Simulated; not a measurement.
# Ce2Pt6, PBE: a self-consistent calculation at fixed positions

Program: an electronic-structure code (development build), plane waves with its own PAW datasets. The cell is strained, with displaced atoms. It was generated, and needn't be a real material.

## Input

Lengths are in Å, energies in eV and positions fractional. Keys for the starting density, mixing and convergence are left out.

```yaml
crystal:
  lattice:
    - [8.186211, 0.012268, 0.015172]
    - [0.006134, 4.046563, 0.011432]
    - [0.007586, 0.011432, 4.013595]
  atoms:
    - { symbol: Ce, position: [0.981543, 0.951365, 0.996274] }
    - { symbol: Ce, position: [0.505032, 0.011883, 0.979574] }
    - { symbol: Pt, position: [0.001886, 0.473347, 0.518177] }
    - { symbol: Pt, position: [0.514164, 0.493714, 0.500747] }
    - { symbol: Pt, position: [0.238775, 0.006781, 0.542092] }
    - { symbol: Pt, position: [0.755075, 0.996422, 0.523023] }
    - { symbol: Pt, position: [0.239007, 0.495444, 0.997889] }
    - { symbol: Pt, position: [0.761578, 0.507418, 0.043374] }
kpoints:
  mp_grid: { grid: [3, 5, 5], shift: [0.0, 0.5, 0.0] }
magnetization:
  spin_polarized: false
scf:
  occupations: { method: fermi_dirac }
  lower_state_search: "off"
hamiltonian:
  pseudopotentials: { kind: paw }
  xc: pbe
basis:
  ecutwfc: 420
```

## Result

- Free energy: -88295.1864 eV per cell, -11036.8983 eV per atom (its zero depends on the PAW datasets)
- Energy extrapolated to zero smearing: -88295.0909 eV per cell
- Valence electrons: 132
- k-points at the start of the run: 38
- Spin: not polarised

Electrons near each atom are the smooth valence density's integral over a sphere (radii in Å: Ce 1.40, Pt 1.40). The spheres may overlap, only waves up to 11 Å⁻¹ are summed, and the values aren't ionic charges.

| Atom | Electrons |
|---|---|
| Ce 1 | 9.90 |
| Ce 2 | 9.68 |
| Pt 3 | 17.24 |
| Pt 4 | 17.12 |
| Pt 5 | 17.12 |
| Pt 6 | 17.26 |
| Pt 7 | 17.10 |
| Pt 8 | 17.28 |

Long-wave Fourier components of the smooth valence density, as its integral over the cell times exp(-iG·r), in electrons:

| h k l | d, Å | Re | Im |
|---|---|---|---|
| 1 0 0 | 8.186 | 4.10 | 2.81 |
| 2 0 0 | 4.093 | -13.2 | -2.48 |
| 0 1 0 | 4.046 | -13.3 | -1.22 |
| 0 0 1 | 4.013 | -13.0 | 4.69 |
| 1 1 0 | 3.632 | -2.60 | 0.62 |
| 1 -1 0 | 3.623 | 1.30 | -0.74 |
| 1 0 1 | 3.609 | 5.55 | -0.08 |
| 1 0 -1 | 3.598 | -4.38 | -1.67 |
| 2 1 0 | 2.882 | -13.1 | 0.66 |
| 2 -1 0 | 2.873 | -11.9 | 3.08 |
| 2 0 1 | 2.871 | -11.6 | 3.90 |
| 2 0 -1 | 2.860 | -13.1 | 3.24 |
| 0 1 1 | 2.858 | -11.5 | 9.77 |
| 0 1 -1 | 2.841 | -12.4 | -2.83 |

This state isn't known to be the ground state.
